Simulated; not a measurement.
# CeB6, PBE: a self-consistent calculation at fixed positions

Program: an electronic-structure code (development build), plane waves with its own PAW datasets. The cell matches entry 2104216 of the Crystallography Open Database, at 0.990 times its volume per atom.

## Input

Lengths are in Å, energies in eV and positions fractional. Keys for the starting density, mixing and convergence are left out.

```yaml
crystal:
  lattice:
    - [4.13569334, 0.0, 0.0]
    - [0.0, 4.13569334, 0.0]
    - [0.0, 0.0, 4.13569334]
  atoms:
    - { symbol: Ce, position: [0.5, 0.5, 0.5], spin: 1.0 }
    - { symbol: B, position: [0.0, 0.0, 0.3019], spin: 0.0 }
    - { symbol: B, position: [0.0, 0.0, 0.6981], spin: 0.0 }
    - { symbol: B, position: [0.3019, 0.0, 0.0], spin: 0.0 }
    - { symbol: B, position: [0.6981, 0.0, 0.0], spin: 0.0 }
    - { symbol: B, position: [0.0, 0.3019, 0.0], spin: 0.0 }
    - { symbol: B, position: [0.0, 0.6981, 0.0], spin: 0.0 }
kpoints:
  mp_grid: { grid: [4, 4, 4], shift: [0.0, 0.0, 0.0] }
magnetization:
  spin_polarized: true
scf:
  occupations: { method: fermi_dirac, width: 0.0148 }
hamiltonian:
  pseudopotentials: { kind: paw }
  xc: pbe
basis:
  ecutwfc: 420
```

## Result

- Free energy: -7514.6754 eV per cell, -1073.5251 eV per atom (its zero depends on the PAW datasets)
- Energy extrapolated to zero smearing: -7514.6739 eV per cell
- Valence electrons: 30
- k-points at the start of the run: 36 (the crystal's symmetry wasn't imposed)
- Spin: collinear
- Total spin moment of the cell: about 0.9 μB

Electrons near each atom are the smooth valence density's integral over a sphere (radii in Å: Ce 1.40, B 1.15). The spheres may overlap, only waves up to 11 Å⁻¹ are summed, and the values aren't ionic charges. The spin moments are the program's own, from other spheres that don't overlap.

| Atom | Electrons | Spin moment, μB |
|---|---|---|
| Ce 1 | 9.29 | 0.74 |
| B 2 | 3.59 | 0.00 |
| B 3 | 3.59 | 0.00 |
| B 4 | 3.59 | 0.00 |
| B 5 | 3.59 | 0.00 |
| B 6 | 3.59 | 0.00 |
| B 7 | 3.59 | 0.00 |

Long-wave Fourier components of the smooth valence density, as its integral over the cell times exp(-iG·r), in electrons:

| h k l | d, Å | Re | Im |
|---|---|---|---|
| 0 0 1 | 4.136 | -0.13 | 0.00 |
| 0 1 0 | 4.136 | -0.14 | 0.00 |
| 1 0 0 | 4.136 | -0.13 | 0.00 |
| 0 1 1 | 2.924 | 5.31 | 0.00 |
| 0 1 -1 | 2.924 | 5.31 | 0.00 |
| 1 0 1 | 2.924 | 5.30 | 0.00 |
| 1 0 -1 | 2.924 | 5.30 | 0.00 |
| 1 1 0 | 2.924 | 5.31 | 0.00 |
| 1 -1 0 | 2.924 | 5.31 | 0.00 |
| 1 1 1 | 2.388 | -4.70 | 0.00 |
| 1 1 -1 | 2.388 | -4.70 | 0.00 |
| 1 -1 1 | 2.388 | -4.70 | 0.00 |
| 1 -1 -1 | 2.388 | -4.70 | 0.00 |
| 0 0 2 | 2.068 | 3.31 | 0.00 |

This state isn't known to be the ground state. An open f shell has many self-consistent states, and a run often ends in a higher one.
